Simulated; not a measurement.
# ITmO4Bi2, PBE: a self-consistent calculation at fixed positions

Program: an electronic-structure code (development build), plane waves with its own PAW datasets. The cell is strained, with displaced atoms. It was generated, and needn't be a real material.

## Input

Lengths are in Å, energies in eV and positions fractional. Keys for the starting density, mixing and convergence are left out.

```yaml
crystal:
  lattice:
    - [3.904928, -0.010186, 0.01254]
    - [-0.010186, 3.908135, 0.008905]
    - [0.030852, 0.02191, 9.59581]
  atoms:
    - { symbol: I, position: [0.044621, 0.976792, 0.503963] }
    - { symbol: Tm, position: [0.024609, 0.00319, 0.002278] }
    - { symbol: O, position: [0.519704, 0.98218, 0.857214] }
    - { symbol: O, position: [0.980851, 0.493818, 0.848545] }
    - { symbol: O, position: [0.555177, 0.980436, 0.135007] }
    - { symbol: O, position: [0.994204, 0.507217, 0.139938] }
    - { symbol: Bi, position: [0.493316, 0.500762, 0.736666] }
    - { symbol: Bi, position: [0.463727, 0.498442, 0.259472] }
kpoints:
  mp_grid: { grid: [5, 5, 2], shift: [0.0, 0.0, 0.5] }
magnetization:
  spin_polarized: false
scf:
  occupations: { method: fermi_dirac }
  lower_state_search: "off"
hamiltonian:
  pseudopotentials: { kind: paw }
  xc: pbe
basis:
  ecutwfc: 420
```

## Result

- Free energy: -47490.4824 eV per cell, -5936.3103 eV per atom (its zero depends on the PAW datasets)
- Energy extrapolated to zero smearing: -47490.2520 eV per cell
- Valence electrons: 94
- k-points at the start of the run: 25
- Spin: not polarised

Electrons near each atom are the smooth valence density's integral over a sphere (radii in Å: I 1.40, Tm 1.40, O 0.95, Bi 1.40). The spheres may overlap, only waves up to 11 Å⁻¹ are summed, and the values aren't ionic charges.

| Atom | Electrons |
|---|---|
| I 1 | 15.13 |
| Tm 2 | 20.86 |
| O 3 | 5.65 |
| O 4 | 5.66 |
| O 5 | 5.66 |
| O 6 | 5.67 |
| Bi 7 | 12.75 |
| Bi 8 | 12.70 |

Long-wave Fourier components of the smooth valence density, as its integral over the cell times exp(-iG·r), in electrons:

| h k l | d, Å | Re | Im |
|---|---|---|---|
| 0 0 1 | 9.596 | 18.5 | 0.53 |
| 0 0 2 | 4.798 | 6.05 | -2.05 |
| 0 1 0 | 3.908 | 10.3 | 2.61 |
| 1 0 0 | 3.905 | 10.4 | -5.58 |
| 0 1 1 | 3.625 | 7.64 | -1.26 |
| 1 0 1 | 3.625 | 5.95 | 2.38 |
| 0 1 -1 | 3.614 | 7.29 | -1.23 |
| 1 0 -1 | 3.609 | 8.32 | 3.04 |
| 0 0 3 | 3.199 | -7.52 | -1.32 |
| 1 0 2 | 3.038 | 40.7 | -4.58 |
| 0 1 2 | 3.037 | 42.9 | 0.62 |
| 0 1 -2 | 3.023 | 41.7 | 1.53 |
| 1 0 -2 | 3.019 | 39.4 | -2.84 |
| 1 -1 0 | 2.769 | 21.0 | -1.77 |

This state isn't known to be the ground state.
